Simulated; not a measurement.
# Ag2Ga2Se4, r2SCAN: a self-consistent calculation at fixed positions

Program: an electronic-structure code (development build), plane waves with its own PAW datasets. The cell is a crystal's, with a point defect. It was generated, and needn't be a real material.

## Input

Lengths are in Å, energies in eV and positions fractional. Keys for the starting density, mixing and convergence are left out.

```yaml
crystal:
  lattice:
    - [0.087074, 6.184383, 0.019396]
    - [6.08729, 0.087074, -0.04585]
    - [3.128819, 3.118114, -5.697291]
  atoms:
    - { symbol: Ag, position: [0.982257, 0.002559, 0.996209] }
    - { symbol: Ag, position: [0.752775, 0.249274, 0.513327] }
    - { symbol: Ga, position: [0.497874, 0.500838, 0.995891] }
    - { symbol: Se, position: [0.255718, 0.752439, 0.491063] }
    - { symbol: Se, position: [0.362546, 0.395109, 0.760262] }
    - { symbol: Se, position: [0.5797, 0.121611, 0.25736] }
    - { symbol: Ga, position: [0.874214, 0.844205, 0.752252] }
    - { symbol: Se, position: [0.16136, 0.620621, 0.261043] }
kpoints:
  mp_grid: { grid: [4, 4, 3], shift: [0.5, 0.5, 0.5] }
magnetization:
  spin_polarized: false
scf:
  occupations: { method: fermi_dirac, width: 0.013 }
  lower_state_search: "off"
hamiltonian:
  pseudopotentials: { kind: paw }
  xc: r2scan
total_charge: 2
basis:
  ecutwfc: 500
```

## Result

- Free energy: -44714.4852 eV per cell, -5589.3106 eV per atom (its zero depends on the PAW datasets)
- Energy extrapolated to zero smearing: -44714.4848 eV per cell
- Valence electrons: 126
- k-points at the start of the run: 24
- Spin: not polarised

Electrons near each atom are the smooth valence density's integral over a sphere (radii in Å: Ag 1.40, Ga 1.40, Se 1.40). The spheres may overlap, only waves up to 11 Å⁻¹ are summed, and the values aren't ionic charges.

| Atom | Electrons |
|---|---|
| Ag 1 | 17.85 |
| Ag 2 | 17.84 |
| Ga 3 | 11.92 |
| Se 4 | 14.91 |
| Se 5 | 14.86 |
| Se 6 | 14.89 |
| Ga 7 | 11.77 |
| Se 8 | 14.89 |

Long-wave Fourier components of the smooth valence density, as its integral over the cell times exp(-iG·r), in electrons:

| h k l | d, Å | Re | Im |
|---|---|---|---|
| 0 0 1 | 5.684 | -3.04 | -1.35 |
| 1 0 0 | 5.446 | -1.07 | -3.29 |
| 1 0 1 | 5.416 | 0.15 | 2.89 |
| 0 1 1 | 5.398 | 5.87 | -2.68 |
| 0 1 0 | 5.332 | 0.76 | -2.22 |
| 1 1 1 | 4.400 | -0.45 | 3.03 |
| 1 -1 0 | 4.276 | -4.33 | 3.36 |
| 1 1 2 | 3.490 | 46.9 | -43.2 |
| 1 1 0 | 3.469 | 46.4 | 44.6 |
| 1 -1 -1 | 3.442 | 51.5 | -42.1 |
| 1 -1 1 | 3.393 | 49.7 | 44.9 |
| 1 0 -1 | 3.240 | 7.68 | -4.03 |
| 0 1 2 | 3.238 | 4.65 | -4.25 |
| 1 0 2 | 3.221 | 13.4 | 8.48 |

This state isn't known to be the ground state.
